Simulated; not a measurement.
# Zr2Pd6Ga6, r2SCAN: a self-consistent calculation at fixed positions

Program: an electronic-structure code (development build), plane waves with its own PAW datasets. The cell is a known structure type with other elements put in, at an estimated volume. It was generated, and needn't be a real material.

## Input

Lengths are in Å, energies in eV and positions fractional. Keys for the starting density, mixing and convergence are left out.

```yaml
crystal:
  lattice:
    - [3.875562, 0.0, 0.0]
    - [1.937781, -7.903698, 0.0]
    - [0.0, 0.0, -7.155055]
  atoms:
    - { symbol: Zr, position: [0.01166, 0.97668, 0.75] }
    - { symbol: Zr, position: [0.98834, 0.02332, 0.25] }
    - { symbol: Pd, position: [0.17553, 0.64894, 0.44708] }
    - { symbol: Pd, position: [0.82447, 0.35106, 0.94708] }
    - { symbol: Pd, position: [0.82447, 0.35106, 0.55292] }
    - { symbol: Pd, position: [0.17553, 0.64894, 0.05292] }
    - { symbol: Pd, position: [0.66047, 0.67906, 0.75] }
    - { symbol: Pd, position: [0.33953, 0.32094, 0.25] }
    - { symbol: Ga, position: [0.42602, 0.14796, 0.96752] }
    - { symbol: Ga, position: [0.57398, 0.85204, 0.46752] }
    - { symbol: Ga, position: [0.57398, 0.85204, 0.03248] }
    - { symbol: Ga, position: [0.42602, 0.14796, 0.53248] }
    - { symbol: Ga, position: [0.26196, 0.47608, 0.75] }
    - { symbol: Ga, position: [0.73804, 0.52392, 0.25] }
kpoints:
  mp_grid: { grid: [5, 3, 3], shift: [0.0, 0.5, 0.5] }
magnetization:
  spin_polarized: false
scf:
  occupations: { method: methfessel_paxton, width: 0.0584 }
  lower_state_search: "off"
hamiltonian:
  pseudopotentials: { kind: paw }
  xc: r2scan
basis:
  ecutwfc: 500
```

## Result

- Free energy: -73055.1697 eV per cell, -5218.2264 eV per atom (its zero depends on the PAW datasets)
- Energy extrapolated to zero smearing: -73055.1699 eV per cell
- Valence electrons: 210
- k-points at the start of the run: 16
- Spin: not polarised

Electrons near each atom are the smooth valence density's integral over a sphere (radii in Å: Zr 1.40, Pd 1.40, Ga 1.40). The spheres may overlap, only waves up to 11 Å⁻¹ are summed, and the values aren't ionic charges.

| Atom | Electrons |
|---|---|
| Zr 1 | 9.92 |
| Zr 2 | 9.92 |
| Pd 3 | 17.50 |
| Pd 4 | 17.50 |
| Pd 5 | 17.50 |
| Pd 6 | 17.50 |
| Pd 7 | 17.58 |
| Pd 8 | 17.58 |
| Ga 9 | 12.51 |
| Ga 10 | 12.51 |
| Ga 11 | 12.51 |
| Ga 12 | 12.51 |
| Ga 13 | 12.36 |
| Ga 14 | 12.36 |

Long-wave Fourier components of the smooth valence density, as its integral over the cell times exp(-iG·r), in electrons:

| h k l | d, Å | Re | Im |
|---|---|---|---|
| 0 1 0 | 7.904 | -28.3 | 0.00 |
| 0 1 1 | 5.304 | -3.64 | 0.00 |
| 0 1 -1 | 5.304 | 3.64 | 0.00 |
| 0 2 0 | 3.952 | -11.3 | 0.00 |
| 1 0 0 | 3.764 | -13.1 | 0.00 |
| 1 1 0 | 3.764 | -13.1 | 0.00 |
| 0 0 2 | 3.578 | 17.7 | 0.00 |
| 0 2 1 | 3.459 | 1.90 | 0.00 |
| 0 2 -1 | 3.459 | -1.90 | 0.00 |
| 1 0 1 | 3.331 | -12.5 | 0.00 |
| 1 0 -1 | 3.331 | 12.5 | 0.00 |
| 1 1 1 | 3.331 | 12.5 | 0.00 |
| 1 1 -1 | 3.331 | -12.5 | 0.00 |
| 0 1 2 | 3.259 | 14.5 | 0.00 |

This state isn't known to be the ground state.
